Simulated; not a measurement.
# Eu2Se2, r2SCAN: a self-consistent calculation at fixed positions

Program: an electronic-structure code (development build), plane waves with its own PAW datasets. The cell is a known structure type with other elements put in, at an estimated volume. It was generated, and needn't be a real material.

## Input

Lengths are in Å, energies in eV and positions fractional. Keys for the starting density, mixing and convergence are left out.

```yaml
crystal:
  lattice:
    - [6.06162421, 3.03081211, 3.03081211]
    - [3.03081211, 6.06162421, 3.03081211]
    - [3.03081211, 3.03081211, 6.06162421]
  atoms:
    - { symbol: Eu, position: [0.0, 0.0, 0.0], spin: 7.0 }
    - { symbol: Eu, position: [0.5, 0.5, 0.5], spin: 7.0 }
    - { symbol: Se, position: [0.25, 0.25, 0.25] }
    - { symbol: Se, position: [0.75, 0.75, 0.75] }
kpoints:
  mp_grid: { grid: [5, 5, 5], shift: [0.0, 0.0, 0.0] }
magnetization:
  spin_polarized: true
scf:
  occupations: { method: fermi_dirac }
hamiltonian:
  pseudopotentials: { kind: paw }
  xc: r2scan
basis:
  ecutwfc: 500
```

## Result

- Free energy: -28526.0429 eV per cell, -7131.5107 eV per atom (its zero depends on the PAW datasets)
- Energy extrapolated to zero smearing: -28526.0040 eV per cell
- Valence electrons: 66
- k-points at the start of the run: 19
- Spin: collinear
- Total spin moment of the cell: about 14.0 μB

Electrons near each atom are the smooth valence density's integral over a sphere (radii in Å: Eu 1.40, Se 1.40). The spheres may overlap, only waves up to 11 Å⁻¹ are summed, and the values aren't ionic charges. The spin moments are the program's own, from other spheres that don't overlap.

| Atom | Electrons | Spin moment, μB |
|---|---|---|
| Eu 1 | 14.81 | 6.81 |
| Eu 2 | 14.81 | 6.81 |
| Se 3 | 15.19 | -0.07 |
| Se 4 | 15.19 | -0.07 |

Long-wave Fourier components of the smooth valence density, as its integral over the cell times exp(-iG·r), in electrons:

| h k l | d, Å | Re | Im |
|---|---|---|---|
| 2 2 2 | 3.500 | -2.06 | 0.00 |
| 0 1 1 | 3.500 | -2.06 | 0.00 |
| 1 0 1 | 3.500 | -2.06 | 0.00 |
| 1 1 0 | 3.500 | -2.06 | 0.00 |
| 1 1 2 | 3.031 | 41.8 | 0.00 |
| 1 2 1 | 3.031 | 41.8 | 0.00 |
| 2 1 1 | 3.031 | 41.8 | 0.00 |
| 2 3 3 | 2.143 | 30.0 | 0.00 |
| 3 2 3 | 2.143 | 30.0 | 0.00 |
| 3 3 2 | 2.143 | 30.0 | 0.00 |
| 0 1 -1 | 2.143 | 30.0 | 0.00 |
| 1 0 -1 | 2.143 | 30.0 | 0.00 |
| 1 -1 0 | 2.143 | 30.0 | 0.00 |
| 3 3 4 | 1.828 | -3.65 | 0.00 |

This state isn't known to be the ground state.
